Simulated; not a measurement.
# CaNi2Ge2, a composed functional: a self-consistent calculation at fixed positions

Program: an electronic-structure code (development build), plane waves with its own PAW datasets. The cell is a known structure type with other elements put in, then strained and with its atoms displaced. It was generated, and needn't be a real material.

## Input

Lengths are in Å, energies in eV and positions fractional. Keys for the starting density, mixing and convergence are left out.

```yaml
crystal:
  lattice:
    - [0.004123, 4.191304, 0.018462]
    - [4.306624, 0.004123, -0.053077]
    - [2.216658, 2.076397, -5.067988]
  atoms:
    - { symbol: Ca, position: [0.987808, 0.015536, 0.994508] }
    - { symbol: Ni, position: [0.745027, 0.235765, 0.506799] }
    - { symbol: Ni, position: [0.243242, 0.748103, 0.516313] }
    - { symbol: Ge, position: [0.361482, 0.37892, 0.2532] }
    - { symbol: Ge, position: [0.635319, 0.635512, 0.743203] }
kpoints:
  mp_grid: { grid: [3, 3, 2], shift: [0, 0, 0] }
magnetization:
  spin_polarized: false
scf:
  occupations: { method: fermi_dirac, width: 0.0175 }
hamiltonian:
  pseudopotentials: { kind: paw }
  xc:
    exchange: pbe
    correlation: pbe
    exx: { coeff: 0.436, omega: 0.183 }
basis:
  ecutwfc: 420
```

## Result

The hybrid ran on the mesh above. Its free energy and density were then corrected to a 5×5×4 mesh, by adding the change that a PBE run showed between the two meshes.

- Free energy: -22086.0278 eV per cell, -4417.2056 eV per atom (its zero depends on the PAW datasets)
- Valence electrons: 74
- k-points at the start of the run: 10
- Spin: not polarised

Electrons near each atom are the smooth valence density's integral over a sphere (radii in Å: Ca 1.40, Ni 1.38, Ge 1.40). The spheres may overlap, only waves up to 11 Å⁻¹ are summed, and the values aren't ionic charges.

| Atom | Electrons |
|---|---|
| Ca 1 | 8.33 |
| Ni 2 | 17.76 |
| Ni 3 | 17.76 |
| Ge 4 | 13.01 |
| Ge 5 | 13.09 |

Long-wave Fourier components of the smooth valence density, as its integral over the cell times exp(-iG·r), in electrons:

| h k l | d, Å | Re | Im |
|---|---|---|---|
| 0 0 1 | 5.049 | -25.5 | 2.63 |
| 0 1 1 | 3.996 | -10.8 | 0.14 |
| 0 1 0 | 3.926 | -7.33 | 0.09 |
| 1 0 0 | 3.883 | -7.44 | 0.38 |
| 1 0 1 | 3.859 | -8.74 | 0.38 |
| 1 1 1 | 3.006 | -2.63 | -0.80 |
| 1 -1 0 | 3.000 | -2.78 | 2.42 |
| 0 1 2 | 2.684 | 20.8 | -0.70 |
| 1 0 -1 | 2.636 | 17.8 | 0.09 |
| 0 1 -1 | 2.621 | 17.8 | -1.43 |
| 1 0 2 | 2.614 | 15.8 | 1.27 |
| 1 -1 -1 | 2.606 | 28.7 | 2.09 |
| 1 1 2 | 2.596 | 30.7 | -1.23 |
| 1 1 0 | 2.571 | 28.3 | 2.17 |

This state isn't known to be the ground state.
